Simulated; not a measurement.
# RuSe, PBE0: a self-consistent calculation at fixed positions

Program: an electronic-structure code (development build), plane waves with its own PAW datasets. The cell is a known structure type with other elements put in, then strained and with its atoms displaced. It was generated, and needn't be a real material.

## Input

Lengths are in Å, energies in eV and positions fractional. Keys for the starting density, mixing and convergence are left out.

```yaml
crystal:
  lattice:
    - [-0.05361, 2.520563, 2.616161]
    - [2.552995, -0.079468, 2.64202]
    - [2.450995, 2.444421, 0.022532]
  atoms:
    - { symbol: Ru, position: [0.514948, 0.510134, 0.457577], spin: 2.0 }
    - { symbol: Se, position: [0.951066, 0.039563, 0.982426] }
kpoints:
  mp_grid: { grid: [6, 6, 6], shift: [0, 0, 0] }
magnetization:
  spin_polarized: true
scf:
  occupations: { method: fermi_dirac, width: 0.0654 }
hamiltonian:
  pseudopotentials: { kind: paw }
  xc: pbe0
basis:
  ecutwfc: 420
```

## Result

- Free energy: -11349.8105 eV per cell, -5674.9053 eV per atom (its zero depends on the PAW datasets)
- Energy extrapolated to zero smearing: -11349.8101 eV per cell
- Valence electrons: 32
- k-points at the start of the run: 112
- Spin: collinear, with every site's spin moment under 0.01 μB

Electrons near each atom are the smooth valence density's integral over a sphere (radii in Å: Ru 1.40, Se 1.40). The spheres may overlap, only waves up to 11 Å⁻¹ are summed, and the values aren't ionic charges.

| Atom | Electrons |
|---|---|
| Ru 1 | 15.24 |
| Se 2 | 15.38 |

Long-wave Fourier components of the smooth valence density, as its integral over the cell times exp(-iG·r), in electrons:

| h k l | d, Å | Re | Im |
|---|---|---|---|
| 0 1 0 | 3.031 | 0.80 | -2.12 |
| 1 0 0 | 2.992 | 0.69 | 4.31 |
| 1 1 1 | 2.904 | 1.09 | 0.79 |
| 0 0 1 | 2.871 | 1.49 | -1.34 |
| 1 1 0 | 2.618 | 18.1 | -0.77 |
| 0 1 1 | 2.525 | 17.4 | 0.34 |
| 1 0 1 | 2.519 | 16.6 | 5.22 |
| 1 -1 0 | 1.841 | 11.0 | 3.60 |
| 1 2 1 | 1.835 | 12.1 | -0.34 |
| 0 1 -1 | 1.815 | 11.2 | -4.07 |
| 2 1 1 | 1.815 | 11.1 | 3.29 |
| 1 0 -1 | 1.800 | 11.3 | -0.34 |
| 1 1 2 | 1.731 | 10.5 | 3.47 |
| 1 2 0 | 1.585 | 2.39 | -0.48 |

This state isn't known to be the ground state.
